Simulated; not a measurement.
# Co5Th, a composed functional: a self-consistent calculation at fixed positions

Program: an electronic-structure code (development build), plane waves with its own PAW datasets. The cell matches entry 1524305 of the Crystallography Open Database, at 0.980 times its volume per atom.

## Input

Lengths are in Å, energies in eV and positions fractional. Keys for the starting density, mixing and convergence are left out.

```yaml
crystal:
  lattice:
    - [2.482427, 4.299689, 0.0]
    - [-2.482427, 4.299689, 0.0]
    - [0.0, 0.0, 3.974168]
  atoms:
    - { symbol: Co, position: [0.5, 0.5, 0.5] }
    - { symbol: Co, position: [0.5, 0.0, 0.5] }
    - { symbol: Co, position: [0.0, 0.5, 0.5] }
    - { symbol: Co, position: [0.3333, 0.3334, 0.0] }
    - { symbol: Co, position: [0.6666, 0.6667, 0.0] }
    - { symbol: Th, position: [0.0, 0.0, 0.0] }
kpoints:
  mp_grid: { grid: [3, 3, 3], shift: [0, 0, 0] }
magnetization:
  spin_polarized: false
scf:
  occupations: { method: gaussian, width: 0.0355 }
hamiltonian:
  pseudopotentials: { kind: paw }
  xc:
    exchange: hjs_pbesol
    correlation: pbesol
    exx: { coeff: 0.223, omega: 0.173 }
basis:
  ecutwfc: 420
```

## Result

The hybrid ran on the mesh above. Its free energy and density were then corrected to a 4×4×5 mesh, by adding the change that a PBEsol run showed between the two meshes.

- Free energy: -38593.4020 eV per cell, -6432.2337 eV per atom (its zero depends on the PAW datasets)
- Valence electrons: 97
- k-points at the start of the run: 8
- Spin: not polarised

Electrons near each atom are the smooth valence density's integral over a sphere (radii in Å: Co 1.39, Th 1.40). The spheres may overlap, only waves up to 11 Å⁻¹ are summed, and the values aren't ionic charges.

| Atom | Electrons |
|---|---|
| Co 1 | 16.97 |
| Co 2 | 16.97 |
| Co 3 | 16.97 |
| Co 4 | 17.03 |
| Co 5 | 17.03 |
| Th 6 | 8.56 |

Long-wave Fourier components of the smooth valence density, as its integral over the cell times exp(-iG·r), in electrons:

| h k l | d, Å | Re | Im |
|---|---|---|---|
| 0 1 0 | 4.300 | -22.5 | 0.00 |
| 1 0 0 | 4.300 | -22.5 | 0.00 |
| 1 1 0 | 4.300 | -22.5 | 0.00 |
| 0 0 1 | 3.974 | -8.08 | 0.00 |
| 1 0 1 | 2.918 | 3.56 | 0.00 |
| 1 0 -1 | 2.918 | 3.56 | 0.00 |
| 0 1 1 | 2.918 | 3.56 | 0.00 |
| 0 1 -1 | 2.918 | 3.56 | 0.00 |
| 1 1 1 | 2.918 | 3.56 | 0.00 |
| 1 1 -1 | 2.918 | 3.56 | 0.00 |
| 1 -1 0 | 2.482 | 13.5 | 0.01 |
| 2 1 0 | 2.482 | 13.5 | 0.01 |
| 1 2 0 | 2.482 | 13.5 | -0.01 |
| 0 2 0 | 2.150 | 21.7 | 0.01 |

This state isn't known to be the ground state.
